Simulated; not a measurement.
# Sr4I3Cl, r2SCAN: a self-consistent calculation at fixed positions

Program: an electronic-structure code (development build), plane waves with its own PAW datasets. The cell is a known structure type with other elements put in, then strained and with its atoms displaced. It was generated, and needn't be a real material.

## Input

Lengths are in Å, energies in eV and positions fractional. Keys for the starting density, mixing and convergence are left out.

```yaml
crystal:
  lattice:
    - [6.862077, -0.016093, -0.003676]
    - [-0.016093, 6.876113, -0.010881]
    - [-0.003676, -0.010881, 6.897608]
  atoms:
    - { symbol: Sr, position: [0.990348, 0.00113, 0.004305] }
    - { symbol: Sr, position: [0.489274, 0.466306, 0.036195] }
    - { symbol: Sr, position: [0.475275, 0.008815, 0.469414] }
    - { symbol: Sr, position: [0.985623, 0.482125, 0.466395] }
    - { symbol: I, position: [0.020956, 0.522701, 0.980998] }
    - { symbol: I, position: [0.019686, 0.968209, 0.490042] }
    - { symbol: I, position: [0.511886, 0.979563, 0.000243] }
    - { symbol: Cl, position: [0.502392, 0.520209, 0.471333] }
kpoints:
  mp_grid: { grid: [3, 3, 3], shift: [0.0, 0.5, 0.5] }
magnetization:
  spin_polarized: false
scf:
  occupations: { method: fermi_dirac }
  lower_state_search: "off"
hamiltonian:
  pseudopotentials: { kind: paw }
  xc: r2scan
basis:
  ecutwfc: 500
```

## Result

- Free energy: -37898.2725 eV per cell, -4737.2841 eV per atom (its zero depends on the PAW datasets)
- Energy extrapolated to zero smearing: -37898.1499 eV per cell
- Valence electrons: 98
- k-points at the start of the run: 14
- Spin: not polarised

Electrons near each atom are the smooth valence density's integral over a sphere (radii in Å: Sr 1.40, I 1.40, Cl 1.28). The spheres may overlap, only waves up to 11 Å⁻¹ are summed, and the values aren't ionic charges.

| Atom | Electrons |
|---|---|
| Sr 1 | 8.01 |
| Sr 2 | 7.99 |
| Sr 3 | 7.99 |
| Sr 4 | 7.97 |
| I 5 | 15.15 |
| I 6 | 15.15 |
| I 7 | 15.14 |
| Cl 8 | 6.18 |

Long-wave Fourier components of the smooth valence density, as its integral over the cell times exp(-iG·r), in electrons:

| h k l | d, Å | Re | Im |
|---|---|---|---|
| 0 0 1 | 6.898 | 9.14 | -5.74 |
| 0 1 0 | 6.876 | 9.00 | 4.59 |
| 1 0 0 | 6.862 | 8.86 | -3.22 |
| 0 1 -1 | 4.877 | -7.02 | 0.01 |
| 1 -1 0 | 4.869 | -8.59 | -2.99 |
| 1 0 -1 | 4.867 | -8.10 | -1.75 |
| 1 0 1 | 4.862 | -8.19 | 4.25 |
| 0 1 1 | 4.862 | -8.24 | -0.08 |
| 1 1 0 | 4.846 | -7.79 | 3.45 |
| 1 -1 1 | 3.980 | -17.9 | 4.31 |
| 1 -1 -1 | 3.975 | -16.8 | 8.66 |
| 1 1 -1 | 3.971 | -17.5 | 8.26 |
| 1 1 1 | 3.959 | -18.4 | 4.05 |
| 0 0 2 | 3.449 | 57.1 | 7.02 |

This state isn't known to be the ground state.
